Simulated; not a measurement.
# Fe2O4, r2SCAN: a self-consistent calculation at fixed positions

Program: an electronic-structure code (development build), plane waves with its own PAW datasets. The cell is a known structure type with other elements put in, at an estimated volume. It was generated, and needn't be a real material.

## Input

Lengths are in Å, energies in eV and positions fractional. Keys for the starting density, mixing and convergence are left out.

```yaml
crystal:
  lattice:
    - [4.6130163, 0.0, 0.0]
    - [0.0, 4.6130163, 0.0]
    - [0.0, 0.0, 3.032374]
  atoms:
    - { symbol: Fe, position: [0.0, 0.0, 0.0], spin: 4.0 }
    - { symbol: Fe, position: [0.5, 0.5, 0.5], spin: 4.0 }
    - { symbol: O, position: [0.304, 0.304, 0.0] }
    - { symbol: O, position: [0.696, 0.696, 0.0] }
    - { symbol: O, position: [0.804, 0.196, 0.5] }
    - { symbol: O, position: [0.196, 0.804, 0.5] }
kpoints:
  mp_grid: { grid: [4, 4, 6], shift: [0.0, 0.0, 0.0] }
magnetization:
  spin_polarized: true
scf:
  occupations: { method: fermi_dirac }
hamiltonian:
  pseudopotentials: { kind: paw }
  xc: r2scan
basis:
  ecutwfc: 500
```

## Result

- Free energy: -11243.2723 eV per cell, -1873.8787 eV per atom (its zero depends on the PAW datasets)
- Energy extrapolated to zero smearing: -11243.2492 eV per cell
- Valence electrons: 56
- k-points at the start of the run: 24
- Spin: collinear
- Total spin moment of the cell: about 8.1 μB

Electrons near each atom are the smooth valence density's integral over a sphere (radii in Å: Fe 1.40, O 0.95). The spheres may overlap, only waves up to 11 Å⁻¹ are summed, and the values aren't ionic charges. The spin moments are the program's own, from other spheres that don't overlap.

| Atom | Electrons | Spin moment, μB |
|---|---|---|
| Fe 1 | 15.93 | 3.40 |
| Fe 2 | 15.93 | 3.40 |
| O 3 | 5.63 | 0.17 |
| O 4 | 5.63 | 0.17 |
| O 5 | 5.63 | 0.17 |
| O 6 | 5.63 | 0.17 |

Long-wave Fourier components of the smooth valence density, as its integral over the cell times exp(-iG·r), in electrons:

| h k l | d, Å | Re | Im |
|---|---|---|---|
| 1 1 0 | 3.262 | 25.1 | 0.00 |
| 1 -1 0 | 3.262 | 25.1 | 0.00 |
| 0 1 1 | 2.534 | 14.8 | 0.00 |
| 0 1 -1 | 2.534 | 14.8 | 0.00 |
| 1 0 1 | 2.534 | 14.8 | 0.00 |
| 1 0 -1 | 2.534 | 14.8 | 0.00 |
| 0 2 0 | 2.307 | 7.75 | 0.00 |
| 2 0 0 | 2.307 | 7.75 | 0.00 |
| 1 1 1 | 2.221 | -12.2 | 0.00 |
| 1 1 -1 | 2.221 | -12.2 | 0.00 |
| 1 -1 1 | 2.221 | 12.2 | 0.00 |
| 1 -1 -1 | 2.221 | 12.2 | 0.00 |
| 1 2 0 | 2.063 | 7.42 | 0.00 |
| 1 -2 0 | 2.063 | -7.42 | 0.00 |

This state isn't known to be the ground state.
